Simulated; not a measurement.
# Tm2Pd2K2F6, PBE +U: a self-consistent calculation at fixed positions

Program: an electronic-structure code (development build), plane waves with its own PAW datasets. The cell is a known structure type with other elements put in, at an estimated volume. It was generated, and needn't be a real material.

## Input

Lengths are in Å, energies in eV and positions fractional. Keys for the starting density, mixing and convergence are left out.

```yaml
crystal:
  lattice:
    - [0.0, 3.998215, 0.0]
    - [6.692732, -1.999107, 0.0]
    - [1.930027, 0.0, -7.218083]
  atoms:
    - { symbol: Tm, position: [0.65034, 0.30068, 0.92053], spin: 2.0 }
    - { symbol: Tm, position: [0.34966, 0.69932, 0.07947], spin: -2.0 }
    - { symbol: Pd, position: [0.00657, 0.01314, 0.22218], spin: -1.0 }
    - { symbol: Pd, position: [0.99343, 0.98686, 0.77782], spin: 1.0 }
    - { symbol: K, position: [0.35705, 0.7141, 0.56401] }
    - { symbol: K, position: [0.64295, 0.2859, 0.43599] }
    - { symbol: F, position: [0.8318, 0.6636, 0.8674] }
    - { symbol: F, position: [0.1682, 0.3364, 0.1326] }
    - { symbol: F, position: [0.4937, 0.9874, 0.8019] }
    - { symbol: F, position: [0.5063, 0.0126, 0.1981] }
    - { symbol: F, position: [0.1516, 0.3032, 0.7212] }
    - { symbol: F, position: [0.8484, 0.6968, 0.2788] }
kpoints:
  mp_grid: { grid: [5, 3, 3], shift: [0.0, 0.0, 0.5] }
magnetization:
  spin_polarized: true
scf:
  occupations: { method: fermi_dirac }
hamiltonian:
  pseudopotentials: { kind: paw }
  xc: pbe
  hubbard:
    sites: [{ species: Tm, l: f, u_eff: 6.34 }]
    projectors: all-electron-ortho-atomic
basis:
  ecutwfc: 420
```

## Result

- Free energy: -47699.1478 eV per cell, -3974.9290 eV per atom (its zero depends on the PAW datasets)
- Energy extrapolated to zero smearing: -47699.0852 eV per cell
- Valence electrons: 142
- k-points at the start of the run: 23
- Spin: collinear
- Total spin moment of the cell: about 0.0 μB

Electrons near each atom are the smooth valence density's integral over a sphere (radii in Å: Tm 1.40, Pd 1.40, K 1.40, F 0.96). The spheres may overlap, only waves up to 11 Å⁻¹ are summed, and the values aren't ionic charges. The spin moments are the program's own, from other spheres that don't overlap.

| Atom | Electrons | Spin moment, μB |
|---|---|---|
| Tm 1 | 20.93 | 1.00 |
| Tm 2 | 20.93 | -1.00 |
| Pd 3 | 17.69 | -0.13 |
| Pd 4 | 17.69 | 0.13 |
| K 5 | 7.87 | 0.00 |
| K 6 | 7.87 | 0.00 |
| F 7 | 6.72 | 0.01 |
| F 8 | 6.72 | -0.01 |
| F 9 | 6.79 | 0.01 |
| F 10 | 6.79 | -0.01 |
| F 11 | 6.72 | 0.01 |
| F 12 | 6.72 | -0.01 |

Long-wave Fourier components of the smooth valence density, as its integral over the cell times exp(-iG·r), in electrons:

| h k l | d, Å | Re | Im |
|---|---|---|---|
| 0 0 1 | 7.218 | 39.3 | 0.00 |
| 0 1 0 | 6.466 | 18.2 | 0.00 |
| 0 1 1 | 5.586 | 10.8 | 0.00 |
| 0 1 -1 | 4.296 | -14.7 | 0.00 |
| 0 0 2 | 3.609 | -19.3 | 0.00 |
| 0 1 2 | 3.568 | -16.7 | 0.00 |
| 1 0 1 | 3.488 | -16.3 | 0.00 |
| 1 -1 -1 | 3.488 | -16.3 | 0.00 |
| 0 2 1 | 3.284 | -21.6 | 0.00 |
| 1 0 -1 | 3.275 | 0.69 | 0.00 |
| 1 -1 1 | 3.275 | 0.69 | 0.00 |
| 0 2 0 | 3.233 | -14.7 | 0.00 |
| 1 1 0 | 2.931 | 29.9 | 0.00 |
| 1 -2 0 | 2.931 | 29.9 | 0.00 |

This state isn't known to be the ground state. An open f shell has many self-consistent states, and a run often ends in a higher one.
